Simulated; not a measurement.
# K4Pb2Eu2, r2SCAN: a self-consistent calculation at fixed positions

Program: an electronic-structure code (development build), plane waves with its own PAW datasets. The cell is a known structure type with other elements put in, at an estimated volume. It was generated, and needn't be a real material.

## Input

Lengths are in Å, energies in eV and positions fractional. Keys for the starting density, mixing and convergence are left out.

```yaml
crystal:
  lattice:
    - [-6.518554, 0.0, 0.0]
    - [0.0, -4.341328, 5.52886]
    - [0.0, 4.341328, 5.52886]
  atoms:
    - { symbol: K, position: [0.75, 0.3213, 0.0147] }
    - { symbol: K, position: [0.25, 0.0147, 0.3213] }
    - { symbol: K, position: [0.75, 0.9547, 0.6869] }
    - { symbol: K, position: [0.25, 0.6869, 0.9547] }
    - { symbol: Pb, position: [0.75, 0.7719, 0.2281] }
    - { symbol: Pb, position: [0.25, 0.2281, 0.7719] }
    - { symbol: Eu, position: [0.0, 0.4907, 0.4907] }
    - { symbol: Eu, position: [0.5, 0.4907, 0.4907] }
kpoints:
  mp_grid: { grid: [3, 3, 3], shift: [0.0, 0.0, 0.0] }
magnetization:
  spin_polarized: false
scf:
  occupations: { method: fermi_dirac }
  lower_state_search: standard
hamiltonian:
  pseudopotentials: { kind: paw }
  xc: r2scan
basis:
  ecutwfc: 500
```

## Result

- Free energy: -47556.5805 eV per cell, -5944.5726 eV per atom (its zero depends on the PAW datasets)
- Energy extrapolated to zero smearing: -47556.4284 eV per cell
- Valence electrons: 98
- k-points at the start of the run: 14 (the crystal's symmetry wasn't imposed)
- Spin: not polarised

Electrons near each atom are the smooth valence density's integral over a sphere (radii in Å: K 1.40, Pb 1.40, Eu 1.40). The spheres may overlap, only waves up to 11 Å⁻¹ are summed, and the values aren't ionic charges.

| Atom | Electrons |
|---|---|
| K 1 | 7.84 |
| K 2 | 7.84 |
| K 3 | 7.84 |
| K 4 | 7.84 |
| Pb 5 | 12.22 |
| Pb 6 | 12.22 |
| Eu 7 | 14.89 |
| Eu 8 | 14.89 |

Long-wave Fourier components of the smooth valence density, as its integral over the cell times exp(-iG·r), in electrons:

| h k l | d, Å | Re | Im |
|---|---|---|---|
| 0 0 1 | 6.829 | -17.4 | -0.12 |
| 0 1 0 | 6.829 | -17.4 | -0.12 |
| 0 1 1 | 5.529 | 34.4 | 2.06 |
| 1 0 1 | 4.715 | 11.5 | 0.55 |
| 1 0 -1 | 4.715 | -11.5 | 0.55 |
| 1 1 0 | 4.715 | -11.5 | -0.55 |
| 1 -1 0 | 4.715 | 11.5 | -0.55 |
| 0 1 -1 | 4.341 | -1.02 | 0.00 |
| 1 1 -1 | 3.613 | 17.8 | 0.00 |
| 1 -1 1 | 3.613 | -17.8 | 0.00 |
| 0 0 2 | 3.414 | 7.78 | 4.84 |
| 0 2 0 | 3.414 | 7.78 | 4.84 |
| 0 1 2 | 3.393 | -32.4 | -5.30 |
| 0 2 1 | 3.393 | -32.4 | -5.30 |

This state isn't known to be the ground state.
